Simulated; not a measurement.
# Eu4In2Ge4, PBE +U: a self-consistent calculation at fixed positions

Program: an electronic-structure code (development build), plane waves with its own PAW datasets. The cell is a known structure type with other elements put in, at an estimated volume. It was generated, and needn't be a real material.

## Input

Lengths are in Å, energies in eV and positions fractional. Keys for the starting density, mixing and convergence are left out.

```yaml
crystal:
  lattice:
    - [7.44469242, 0.0, 0.0]
    - [0.0, 7.44469242, 0.0]
    - [0.0, 0.0, 4.29027885]
  atoms:
    - { symbol: Eu, position: [0.17858, 0.67858, 0.5] }
    - { symbol: Eu, position: [0.32142, 0.17858, 0.5] }
    - { symbol: Eu, position: [0.82142, 0.32142, 0.5] }
    - { symbol: Eu, position: [0.67858, 0.82142, 0.5] }
    - { symbol: In, position: [0.0, 0.0, 0.0] }
    - { symbol: In, position: [0.5, 0.5, 0.0] }
    - { symbol: Ge, position: [0.37909, 0.87909, 0.0] }
    - { symbol: Ge, position: [0.12091, 0.37909, 0.0] }
    - { symbol: Ge, position: [0.62091, 0.12091, 0.0] }
    - { symbol: Ge, position: [0.87909, 0.62091, 0.0] }
kpoints:
  mp_grid: { grid: [3, 3, 4], shift: [0.5, 0.5, 0.5] }
magnetization:
  spin_polarized: true
scf:
  occupations: { method: cold, width: 0.0408 }
hamiltonian:
  pseudopotentials: { kind: paw }
  xc: pbe
  hubbard:
    projectors: all-electron-ortho-atomic
    sites: [{ species: Eu, l: f, u_eff: 3.45 }]
basis:
  ecutwfc: 420
```

## Result

- Free energy: -63445.9074 eV per cell, -6344.5907 eV per atom (its zero depends on the PAW datasets)
- Energy extrapolated to zero smearing: -63445.9064 eV per cell
- Valence electrons: 150
- k-points at the start of the run: 18 (the crystal's symmetry wasn't imposed)
- Spin: collinear
- Total spin moment of the cell: about 0.0 μB

Electrons near each atom are the smooth valence density's integral over a sphere (radii in Å: Eu 1.40, In 1.40, Ge 1.40). The spheres may overlap, only waves up to 11 Å⁻¹ are summed, and the values aren't ionic charges. The spin moments are the program's own, from other spheres that don't overlap.

| Atom | Electrons | Spin moment, μB |
|---|---|---|
| Eu 1 | 14.93 | -6.79 |
| Eu 2 | 14.93 | -6.79 |
| Eu 3 | 14.93 | 6.79 |
| Eu 4 | 14.93 | 6.79 |
| In 5 | 11.42 | 0.00 |
| In 6 | 11.42 | 0.00 |
| Ge 7 | 13.03 | 0.01 |
| Ge 8 | 13.03 | 0.01 |
| Ge 9 | 13.02 | -0.01 |
| Ge 10 | 13.02 | -0.01 |

Long-wave Fourier components of the smooth valence density, as its integral over the cell times exp(-iG·r), in electrons:

| h k l | d, Å | Re | Im |
|---|---|---|---|
| 1 1 0 | 5.264 | -14.8 | 0.00 |
| 1 -1 0 | 5.264 | -14.8 | 0.00 |
| 0 0 1 | 4.290 | 14.9 | 0.00 |
| 0 2 0 | 3.722 | -8.57 | 0.00 |
| 2 0 0 | 3.722 | -8.58 | 0.00 |
| 1 2 0 | 3.329 | -1.45 | 0.00 |
| 1 -2 0 | 3.329 | 1.45 | 0.00 |
| 2 1 0 | 3.329 | 1.46 | 0.00 |
| 2 -1 0 | 3.329 | -1.46 | 0.00 |
| 1 1 1 | 3.326 | 2.90 | 0.00 |
| 1 1 -1 | 3.326 | 2.90 | 0.00 |
| 1 -1 1 | 3.326 | 2.90 | 0.00 |
| 1 -1 -1 | 3.326 | 2.90 | 0.00 |
| 0 2 1 | 2.812 | 39.0 | 0.00 |

This state isn't known to be the ground state.
